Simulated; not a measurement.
# NOH3, a composed functional: a self-consistent calculation at fixed positions

Program: an electronic-structure code (development build), plane waves with its own PAW datasets. The system is an isolated atom, molecule or cluster in a periodic box.

## Input

Lengths are in Å, energies in eV and positions fractional. Keys for the starting density, mixing and convergence are left out.

```yaml
crystal:
  lattice:
    - [9.242693, 0.0, 0.0]
    - [0.0, 9.784664, 0.0]
    - [0.0, 0.0, 9.670418]
  atoms:
    - { symbol: "N", position: [0.500864101, 0.506133408, 0.462989779] }
    - { symbol: O, position: [0.485660929, 0.41747989, 0.575554057] }
    - { symbol: H, position: [0.418941462, 0.496584229, 0.400411549] }
    - { symbol: H, position: [0.473001226, 0.604263673, 0.503709982] }
    - { symbol: H, position: [0.581058538, 0.395736327, 0.599588451] }
kpoints:
  mp_grid: { grid: [1, 1, 1], shift: [0.0, 0.0, 0.0] }
magnetization:
  spin_polarized: false
scf:
  occupations: { method: fermi_dirac, width: 0.0309 }
  lower_state_search: "off"
hamiltonian:
  pseudopotentials: { kind: paw }
  xc: { exchange: { rpbe: 0.8, rpw86: 0.2 }, correlation: pbe }
basis:
  ecutwfc: 420
```

## Result

- Free energy: -1002.6055 eV per cell, -200.5211 eV per atom (its zero depends on the PAW datasets)
- Energy extrapolated to zero smearing: -1002.6055 eV per cell
- Valence electrons: 14
- k-points at the start of the run: 1
- Spin: not polarised

Electrons near each atom are the smooth valence density's integral over a sphere (radii in Å: N 1.02, O 0.95, H 0.66). The spheres may overlap, only waves up to 11 Å⁻¹ are summed, and the values aren't ionic charges.

| Atom | Electrons |
|---|---|
| N 1 | 5.51 |
| O 2 | 5.99 |
| H 3 | 1.06 |
| H 4 | 0.90 |
| H 5 | 1.15 |

Long-wave Fourier components of the smooth valence density, as its integral over the cell times exp(-iG·r), in electrons:

| h k l | d, Å | Re | Im |
|---|---|---|---|
| 0 1 0 | 9.785 | -12.3 | -2.78 |
| 0 0 1 | 9.670 | -12.3 | 1.56 |
| 1 0 0 | 9.243 | -13.2 | -0.65 |
| 0 1 1 | 6.878 | 12.5 | 1.21 |
| 0 1 -1 | 6.878 | 9.27 | 3.36 |
| 1 1 0 | 6.719 | 11.6 | 3.21 |
| 1 -1 0 | 6.719 | 11.6 | -2.04 |
| 1 0 1 | 6.682 | 11.6 | -0.95 |
| 1 0 -1 | 6.682 | 11.7 | 2.08 |
| 1 1 1 | 5.518 | -11.7 | -1.63 |
| 1 1 -1 | 5.518 | -8.76 | -3.71 |
| 1 -1 1 | 5.518 | -8.71 | 2.75 |
| 1 -1 -1 | 5.518 | -11.9 | 0.57 |
| 0 2 0 | 4.892 | 8.27 | 4.28 |

This state isn't known to be the ground state.
